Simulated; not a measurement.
# Tl6Cl2Sn2, PBE with spin-orbit coupling: a self-consistent calculation at fixed positions

Program: an electronic-structure code (development build), plane waves with its own PAW datasets. The cell is a known structure type with other elements put in, at an estimated volume. It was generated, and needn't be a real material.

## Input

Lengths are in Å, energies in eV and positions fractional. Keys for the starting density, mixing and convergence are left out.

```yaml
crystal:
  lattice:
    - [3.619089, 6.268445, 0.0]
    - [-3.619089, 6.268445, 0.0]
    - [0.0, 0.0, 6.441302]
  atoms:
    - { symbol: Tl, position: [0.16078, 0.16078, 0.25] }
    - { symbol: Tl, position: [0.83922, 0.32156, 0.75] }
    - { symbol: Tl, position: [0.67844, 0.16078, 0.25] }
    - { symbol: Tl, position: [0.83922, 0.83922, 0.75] }
    - { symbol: Tl, position: [0.16078, 0.67844, 0.25] }
    - { symbol: Tl, position: [0.32156, 0.83922, 0.75] }
    - { symbol: Cl, position: [0.66667, 0.66666, 0.25] }
    - { symbol: Cl, position: [0.33333, 0.33334, 0.75] }
    - { symbol: Sn, position: [0.0, 0.0, 0.0] }
    - { symbol: Sn, position: [0.0, 0.0, 0.5] }
kpoints:
  mp_grid: { grid: [3, 3, 3], shift: [0.0, 0.0, 0.5] }
magnetization:
  noncollinear: true
  spin_orbit: true
scf:
  occupations: { method: cold, width: 0.2869 }
hamiltonian:
  pseudopotentials: { kind: paw_fr }
  xc: pbe
basis:
  ecutwfc: 420
```

## Result

- Free energy: -83084.4806 eV per cell, -8308.4481 eV per atom (its zero depends on the PAW datasets)
- Energy extrapolated to zero smearing: -83084.4597 eV per cell
- Valence electrons: 120
- k-points at the start of the run: 6
- Spin: spinor wavefunctions, with every site's spin moment under 0.01 μB

Electrons near each atom are the smooth valence density's integral over a sphere (radii in Å: Tl 1.40, Cl 1.28, Sn 1.40). The spheres may overlap, only waves up to 11 Å⁻¹ are summed, and the values aren't ionic charges.

| Atom | Electrons |
|---|---|
| Tl 1 | 11.44 |
| Tl 2 | 11.44 |
| Tl 3 | 11.44 |
| Tl 4 | 11.44 |
| Tl 5 | 11.44 |
| Tl 6 | 11.44 |
| Cl 7 | 6.10 |
| Cl 8 | 6.10 |
| Sn 9 | 12.93 |
| Sn 10 | 12.93 |

Long-wave Fourier components of the smooth valence density, as its integral over the cell times exp(-iG·r), in electrons:

| h k l | d, Å | Re | Im |
|---|---|---|---|
| 1 0 0 | 6.268 | 31.7 | 0.00 |
| 0 1 0 | 6.268 | 31.7 | 0.00 |
| 1 1 0 | 6.268 | 31.7 | 0.00 |
| 1 0 1 | 4.492 | -5.99 | 0.00 |
| 1 0 -1 | 4.492 | 5.99 | 0.00 |
| 0 1 1 | 4.492 | -5.99 | 0.00 |
| 0 1 -1 | 4.492 | 5.99 | 0.00 |
| 1 1 1 | 4.492 | 5.99 | 0.00 |
| 1 1 -1 | 4.492 | -5.99 | 0.00 |
| 1 -1 0 | 3.619 | 11.8 | 0.00 |
| 2 1 0 | 3.619 | 11.8 | 0.00 |
| 1 2 0 | 3.619 | 11.8 | 0.00 |
| 0 0 2 | 3.221 | -34.6 | 0.00 |
| 2 0 0 | 3.134 | -8.34 | 0.00 |

This state isn't known to be the ground state.
